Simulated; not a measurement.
# Er2B6Mo2, LDA: a self-consistent calculation at fixed positions

Program: an electronic-structure code (development build), plane waves with its own PAW datasets. The cell is strained, with displaced atoms. It was generated, and needn't be a real material.

## Input

Lengths are in Å, energies in eV and positions fractional. Keys for the starting density, mixing and convergence are left out.

```yaml
crystal:
  lattice:
    - [6.678731, -0.017984, 0.029999]
    - [-0.008346, 3.112648, 0.035419]
    - [-1.043886, 0.062283, 5.335573]
  atoms:
    - { symbol: Er, position: [0.295173, 0.24265, 0.826772] }
    - { symbol: Er, position: [0.693813, 0.72576, 0.177149] }
    - { symbol: B, position: [0.992329, 0.2425, 0.402173] }
    - { symbol: B, position: [0.009387, 0.721223, 0.586558] }
    - { symbol: Mo, position: [0.779424, 0.281084, 0.706647] }
    - { symbol: Mo, position: [0.222022, 0.739559, 0.317689] }
    - { symbol: B, position: [0.007522, 0.273412, 0.077278] }
    - { symbol: B, position: [0.003399, 0.72889, 0.932608] }
    - { symbol: B, position: [0.478896, 0.224043, 0.398389] }
    - { symbol: B, position: [0.523596, 0.775056, 0.620239] }
kpoints:
  mp_grid: { grid: [3, 6, 4], shift: [0.5, 0.5, 0.5] }
magnetization:
  spin_polarized: false
scf:
  occupations: { method: fermi_dirac }
  lower_state_search: "off"
hamiltonian:
  pseudopotentials: { kind: paw }
  xc: lda
basis:
  ecutwfc: 420
```

## Result

- Free energy: -34313.4513 eV per cell, -3431.3451 eV per atom (its zero depends on the PAW datasets)
- Energy extrapolated to zero smearing: -34312.9503 eV per cell
- Valence electrons: 90
- k-points at the start of the run: 36
- Spin: not polarised

Electrons near each atom are the smooth valence density's integral over a sphere (radii in Å: Er 1.40, B 1.15, Mo 1.40). The spheres may overlap, only waves up to 11 Å⁻¹ are summed, and the values aren't ionic charges.

| Atom | Electrons |
|---|---|
| Er 1 | 20.34 |
| Er 2 | 20.30 |
| B 3 | 3.27 |
| B 4 | 3.26 |
| Mo 5 | 13.02 |
| Mo 6 | 13.10 |
| B 7 | 3.47 |
| B 8 | 3.40 |
| B 9 | 3.00 |
| B 10 | 3.01 |

Long-wave Fourier components of the smooth valence density, as its integral over the cell times exp(-iG·r), in electrons:

| h k l | d, Å | Re | Im |
|---|---|---|---|
| 1 0 0 | 6.560 | -2.89 | -0.62 |
| 0 0 1 | 5.339 | 5.99 | 0.34 |
| 1 0 -1 | 4.583 | -13.3 | -0.01 |
| 1 0 1 | 3.806 | 7.73 | 1.56 |
| 2 0 0 | 3.280 | -31.2 | -1.89 |
| 0 1 0 | 3.112 | -3.86 | -0.04 |
| 2 0 -1 | 3.063 | 12.5 | 1.02 |
| 1 -1 0 | 2.813 | 11.7 | -2.56 |
| 1 1 0 | 2.811 | -13.3 | -4.42 |
| 0 1 1 | 2.715 | 32.3 | 0.09 |
| 0 0 2 | 2.670 | -23.3 | 1.90 |
| 0 1 -1 | 2.663 | -32.9 | -2.66 |
| 1 0 -2 | 2.652 | -23.7 | -2.55 |
| 1 -1 -1 | 2.599 | 9.60 | 0.64 |

This state isn't known to be the ground state.
